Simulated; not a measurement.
# BaPtGe3, a composed functional: a self-consistent calculation at fixed positions

Program: an electronic-structure code (development build), plane waves with its own PAW datasets. The cell matches entry 8102935 of the Crystallography Open Database, at 1.044 times its volume per atom.

## Input

Lengths are in Å, energies in eV and positions fractional. Keys for the starting density, mixing and convergence are left out.

```yaml
crystal:
  lattice:
    - [-2.31506037, 2.31506037, 5.19163803]
    - [2.31506037, -2.31506037, 5.19163803]
    - [2.31506037, 2.31506037, -5.19163803]
  atoms:
    - { symbol: Ba, position: [0.0, 0.0, 0.0] }
    - { symbol: Pt, position: [0.6479, 0.6479, 0.0] }
    - { symbol: Ge, position: [0.4004, 0.4004, 0.0] }
    - { symbol: Ge, position: [0.7537, 0.2537, 0.5] }
    - { symbol: Ge, position: [0.2537, 0.7537, 0.5] }
kpoints:
  mp_grid: { grid: [4, 4, 6], shift: [0.5, 0.5, 0.5] }
magnetization:
  spin_polarized: false
scf:
  occupations: { method: fermi_dirac }
  lower_state_search: "off"
hamiltonian:
  pseudopotentials: { kind: paw }
  xc: { exchange: { b88: 0.67, pbe: 0.33 }, correlation: pbe }
basis:
  ecutwfc: 420
```

## Result

- Free energy: -31424.1761 eV per cell, -6284.8352 eV per atom (its zero depends on the PAW datasets)
- Energy extrapolated to zero smearing: -31424.1428 eV per cell
- Valence electrons: 70
- k-points at the start of the run: 30
- Spin: not polarised

Electrons near each atom are the smooth valence density's integral over a sphere (radii in Å: Ba 1.40, Pt 1.40, Ge 1.40). The spheres may overlap, only waves up to 11 Å⁻¹ are summed, and the values aren't ionic charges.

| Atom | Electrons |
|---|---|
| Ba 1 | 7.35 |
| Pt 2 | 17.15 |
| Ge 3 | 12.91 |
| Ge 4 | 12.94 |
| Ge 5 | 12.94 |

Long-wave Fourier components of the smooth valence density, as its integral over the cell times exp(-iG·r), in electrons:

| h k l | d, Å | Re | Im |
|---|---|---|---|
| 1 1 -1 | 5.192 | -17.9 | -1.84 |
| 0 1 0 | 4.229 | -11.9 | 4.46 |
| 0 1 -1 | 4.229 | -11.9 | 4.46 |
| 1 0 0 | 4.229 | -11.9 | 4.46 |
| 1 0 -1 | 4.229 | -11.9 | 4.46 |
| 0 0 1 | 3.274 | 5.51 | 0.00 |
| 1 -1 0 | 3.274 | 5.50 | 0.00 |
| 1 2 -2 | 2.772 | 15.1 | -5.33 |
| 1 2 -1 | 2.772 | 15.1 | -5.33 |
| 2 1 -2 | 2.772 | 15.1 | -5.33 |
| 2 1 -1 | 2.772 | 15.1 | -5.33 |
| 0 2 -1 | 2.769 | 21.3 | -1.71 |
| 1 1 0 | 2.769 | 21.3 | -1.70 |
| 1 1 -2 | 2.769 | 21.3 | -1.71 |

This state isn't known to be the ground state.
